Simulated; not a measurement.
# O8Cl8Ti8, a composed functional: a self-consistent calculation at fixed positions

Program: an electronic-structure code (development build), plane waves with its own PAW datasets. The cell is a slab in vacuum. It was generated, and needn't be a real material.

## Input

Lengths are in Å, energies in eV and positions fractional. Keys for the starting density, mixing and convergence are left out.

```yaml
crystal:
  lattice:
    - [3.704777, 0.0, 0.0]
    - [-0.006041, -7.866, 0.0]
    - [0.0, 0.0, 28.55208825]
  atoms:
    - { symbol: O, position: [0.724338, 0.954025, 0.29770152] }
    - { symbol: O, position: [0.759564, 0.940537, 0.41600953] }
    - { symbol: O, position: [0.741795, 0.93932, 0.52757274] }
    - { symbol: O, position: [0.74666, 0.946835, 0.64001476] }
    - { symbol: O, position: [0.245773, 0.061234, 0.35482411] }
    - { symbol: O, position: [0.23616, 0.05309, 0.47186063] }
    - { symbol: O, position: [0.229025, 0.053606, 0.58456849] }
    - { symbol: O, position: [0.253961, 0.053584, 0.69742218] }
    - { symbol: Cl, position: [0.248181, 0.663954, 0.35367263] }
    - { symbol: Cl, position: [0.223614, 0.666734, 0.47230877] }
    - { symbol: Cl, position: [0.255077, 0.673682, 0.58649926] }
    - { symbol: Cl, position: [0.271414, 0.673275, 0.70229848] }
    - { symbol: Cl, position: [0.746439, 0.327055, 0.29975002] }
    - { symbol: Cl, position: [0.734146, 0.330084, 0.4172605] }
    - { symbol: Cl, position: [0.757796, 0.327566, 0.53013242] }
    - { symbol: Cl, position: [0.729101, 0.333039, 0.6457372] }
    - { symbol: Ti, position: [0.261078, 0.87453, 0.29942721] }
    - { symbol: Ti, position: [0.249141, 0.88076, 0.41365796] }
    - { symbol: Ti, position: [0.235492, 0.886483, 0.5278834] }
    - { symbol: Ti, position: [0.245241, 0.874669, 0.64424772] }
    - { symbol: Ti, position: [0.746771, 0.121936, 0.35496539] }
    - { symbol: Ti, position: [0.747923, 0.125765, 0.47065143] }
    - { symbol: Ti, position: [0.752588, 0.126306, 0.58713956] }
    - { symbol: Ti, position: [0.756051, 0.112569, 0.7008918] }
kpoints:
  mp_grid: { grid: [5, 3, 1], shift: [0.0, 0.0, 0.0] }
magnetization:
  spin_polarized: false
scf:
  occupations: { method: fermi_dirac }
  lower_state_search: "off"
hamiltonian:
  pseudopotentials: { kind: paw }
  xc: { exchange: pbe, correlation: none }
efield:
  axis: 3
  dipole_correction: true
basis:
  ecutwfc: 420
```

## Result

- Free energy: -32790.0890 eV per cell, -1366.2537 eV per atom (its zero depends on the PAW datasets)
- Energy extrapolated to zero smearing: -32789.6998 eV per cell
- Valence electrons: 200
- k-points at the start of the run: 8
- Spin: not polarised

Electrons near each atom are the smooth valence density's integral over a sphere (radii in Å: O 0.95, Cl 1.28, Ti 1.40). The spheres may overlap, only waves up to 11 Å⁻¹ are summed, and the values aren't ionic charges.

| Atom | Electrons |
|---|---|
| O 1 | 5.73 |
| O 2 | 5.82 |
| O 3 | 5.82 |
| O 4 | 5.81 |
| O 5 | 5.80 |
| O 6 | 5.83 |
| O 7 | 5.82 |
| O 8 | 5.76 |
| Cl 9 | 6.30 |
| Cl 10 | 6.30 |
| Cl 11 | 6.33 |
| Cl 12 | 6.20 |
| Cl 13 | 6.22 |
| Cl 14 | 6.34 |
| Cl 15 | 6.35 |
| Cl 16 | 6.29 |
| Ti 17 | 11.31 |
| Ti 18 | 11.53 |
| Ti 19 | 11.72 |
| Ti 20 | 11.54 |
| Ti 21 | 11.55 |
| Ti 22 | 11.64 |
| Ti 23 | 11.63 |
| Ti 24 | 11.28 |

Long-wave Fourier components of the smooth valence density, as its integral over the cell times exp(-iG·r), in electrons:

| h k l | d, Å | Re | Im |
|---|---|---|---|
| 0 0 1 | 28.552 | -137 | -0.01 |
| 0 0 2 | 14.276 | 17.3 | -0.43 |
| 0 0 3 | 9.517 | 42.4 | 0.83 |
| 0 1 0 | 7.866 | 81.6 | -0.32 |
| 0 1 1 | 7.583 | -53.5 | 0.77 |
| 0 1 -1 | 7.583 | -59.0 | 0.32 |
| 0 0 4 | 7.138 | -15.8 | -0.30 |
| 0 1 2 | 6.889 | 6.89 | -1.25 |
| 0 1 -2 | 6.889 | 7.90 | -0.10 |
| 0 1 3 | 6.063 | 14.1 | 0.73 |
| 0 1 -3 | 6.063 | 20.7 | -0.43 |
| 0 0 5 | 5.710 | -23.9 | -1.15 |
| 0 1 4 | 5.286 | -4.91 | 0.45 |
| 0 1 -4 | 5.286 | -8.43 | 0.32 |

This state isn't known to be the ground state.
